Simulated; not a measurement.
# O2Bi2F2Y2, revPBE: a self-consistent calculation at fixed positions

Program: an electronic-structure code (development build), plane waves with its own PAW datasets. The cell is a known structure type with other elements put in, at an estimated volume. It was generated, and needn't be a real material.

## Input

Lengths are in Å, energies in eV and positions fractional. Keys for the starting density, mixing and convergence are left out.

```yaml
crystal:
  lattice:
    - [2.699315, 2.699315, 0.0]
    - [2.699315, -2.699315, 0.0]
    - [0.0, 0.0, -13.687947]
  atoms:
    - { symbol: O, position: [0.25, 0.25, 0.0] }
    - { symbol: O, position: [0.75, 0.75, 0.0] }
    - { symbol: Bi, position: [0.25, 0.75, 0.9051] }
    - { symbol: Bi, position: [0.75, 0.25, 0.0949] }
    - { symbol: F, position: [0.25, 0.25, 0.5] }
    - { symbol: F, position: [0.75, 0.75, 0.5] }
    - { symbol: "Y", position: [0.25, 0.75, 0.5994] }
    - { symbol: "Y", position: [0.75, 0.25, 0.4006] }
kpoints:
  mp_grid: { grid: [5, 5, 2], shift: [0.5, 0.5, 0.0] }
magnetization:
  spin_polarized: false
scf:
  occupations: { method: cold, width: 0.1017 }
  lower_state_search: "off"
hamiltonian:
  pseudopotentials: { kind: paw }
  xc: revpbe
basis:
  ecutwfc: 420
```

## Result

- Free energy: -35278.9769 eV per cell, -4409.8721 eV per atom (its zero depends on the PAW datasets)
- Energy extrapolated to zero smearing: -35278.9732 eV per cell
- Valence electrons: 78
- k-points at the start of the run: 12
- Spin: not polarised

Electrons near each atom are the smooth valence density's integral over a sphere (radii in Å: O 0.95, Bi 1.40, F 0.96, Y 1.40). The spheres may overlap, only waves up to 11 Å⁻¹ are summed, and the values aren't ionic charges.

| Atom | Electrons |
|---|---|
| O 1 | 5.64 |
| O 2 | 5.64 |
| Bi 3 | 12.70 |
| Bi 4 | 12.70 |
| F 5 | 6.77 |
| F 6 | 6.77 |
| Y 7 | 8.77 |
| Y 8 | 8.77 |

Long-wave Fourier components of the smooth valence density, as its integral over the cell times exp(-iG·r), in electrons:

| h k l | d, Å | Re | Im |
|---|---|---|---|
| 0 0 1 | 13.688 | 4.92 | 0.00 |
| 0 0 2 | 6.844 | 39.7 | 0.00 |
| 0 0 3 | 4.563 | -2.05 | 0.00 |
| 0 1 1 | 3.677 | -17.7 | 0.00 |
| 0 1 -1 | 3.677 | 17.7 | 0.00 |
| 1 0 1 | 3.677 | 17.7 | 0.00 |
| 1 0 -1 | 3.677 | -17.7 | 0.00 |
| 0 0 4 | 3.422 | -1.39 | 0.00 |
| 0 1 2 | 3.334 | -5.41 | 0.00 |
| 0 1 -2 | 3.334 | 5.41 | 0.00 |
| 1 0 2 | 3.334 | 5.41 | 0.00 |
| 1 0 -2 | 3.334 | -5.41 | 0.00 |
| 0 1 3 | 2.928 | -24.7 | 0.00 |
| 0 1 -3 | 2.928 | 24.7 | 0.00 |

This state isn't known to be the ground state.
